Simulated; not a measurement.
# CoO2H2, a composed functional: a self-consistent calculation at fixed positions

Program: an electronic-structure code (development build), plane waves with its own PAW datasets. The cell is a known structure type with other elements put in, at an estimated volume. It was generated, and needn't be a real material.

## Input

Lengths are in Å, energies in eV and positions fractional. Keys for the starting density, mixing and convergence are left out.

```yaml
crystal:
  lattice:
    - [3.12374854, 0.0, 0.0]
    - [-1.56187377, 2.70524743, 0.0]
    - [0.0, 0.0, 4.60150437]
  atoms:
    - { symbol: Co, position: [0.0, 0.0, 0.0], spin: 3.0 }
    - { symbol: O, position: [0.3333, 0.6667, 0.2153] }
    - { symbol: O, position: [0.6667, 0.3333, 0.7847] }
    - { symbol: H, position: [0.3333, 0.6667, 0.4537] }
    - { symbol: H, position: [0.6667, 0.3333, 0.5463] }
kpoints:
  mp_grid: { grid: [7, 7, 4], shift: [0, 0, 0] }
magnetization:
  spin_polarized: true
scf:
  occupations: { method: fermi_dirac, width: 0.0596 }
hamiltonian:
  pseudopotentials: { kind: paw }
  xc: { exchange: pbesol, correlation: pbesol, exx: { coeff: 0.234 } }
basis:
  ecutwfc: 420
```

## Result

- Free energy: -6256.9232 eV per cell, -1251.3846 eV per atom (its zero depends on the PAW datasets)
- Energy extrapolated to zero smearing: -6256.9232 eV per cell
- Valence electrons: 31
- k-points at the start of the run: 60
- Spin: collinear
- Total spin moment of the cell: about 3.0 μB

Electrons near each atom are the smooth valence density's integral over a sphere (radii in Å: Co 1.39, O 0.95, H 0.66). The spheres may overlap, only waves up to 11 Å⁻¹ are summed, and the values aren't ionic charges. The spin moments are the program's own, from other spheres that don't overlap.

| Atom | Electrons | Spin moment, μB |
|---|---|---|
| Co 1 | 16.76 | 2.61 |
| O 2 | 5.80 | 0.07 |
| O 3 | 5.80 | 0.07 |
| H 4 | 0.78 | 0.00 |
| H 5 | 0.78 | 0.00 |

Long-wave Fourier components of the smooth valence density, as its integral over the cell times exp(-iG·r), in electrons:

| h k l | d, Å | Re | Im |
|---|---|---|---|
| 0 0 1 | 4.601 | 15.5 | 0.00 |
| 1 0 0 | 2.705 | 7.22 | 0.00 |
| 0 1 0 | 2.705 | 7.26 | 0.00 |
| 1 -1 0 | 2.705 | 7.21 | 0.00 |
| 1 0 1 | 2.332 | 3.98 | 0.00 |
| 1 0 -1 | 2.332 | 16.7 | 0.00 |
| 0 1 1 | 2.332 | 16.7 | 0.00 |
| 0 1 -1 | 2.332 | 4.06 | 0.00 |
| 1 -1 1 | 2.332 | 16.7 | 0.00 |
| 1 -1 -1 | 2.332 | 3.98 | 0.00 |
| 0 0 2 | 2.301 | 4.62 | 0.00 |
| 0 1 2 | 1.753 | 12.0 | 0.00 |
| 0 1 -2 | 1.753 | 9.13 | 0.00 |
| 1 0 2 | 1.753 | 8.97 | 0.00 |

This state isn't known to be the ground state.
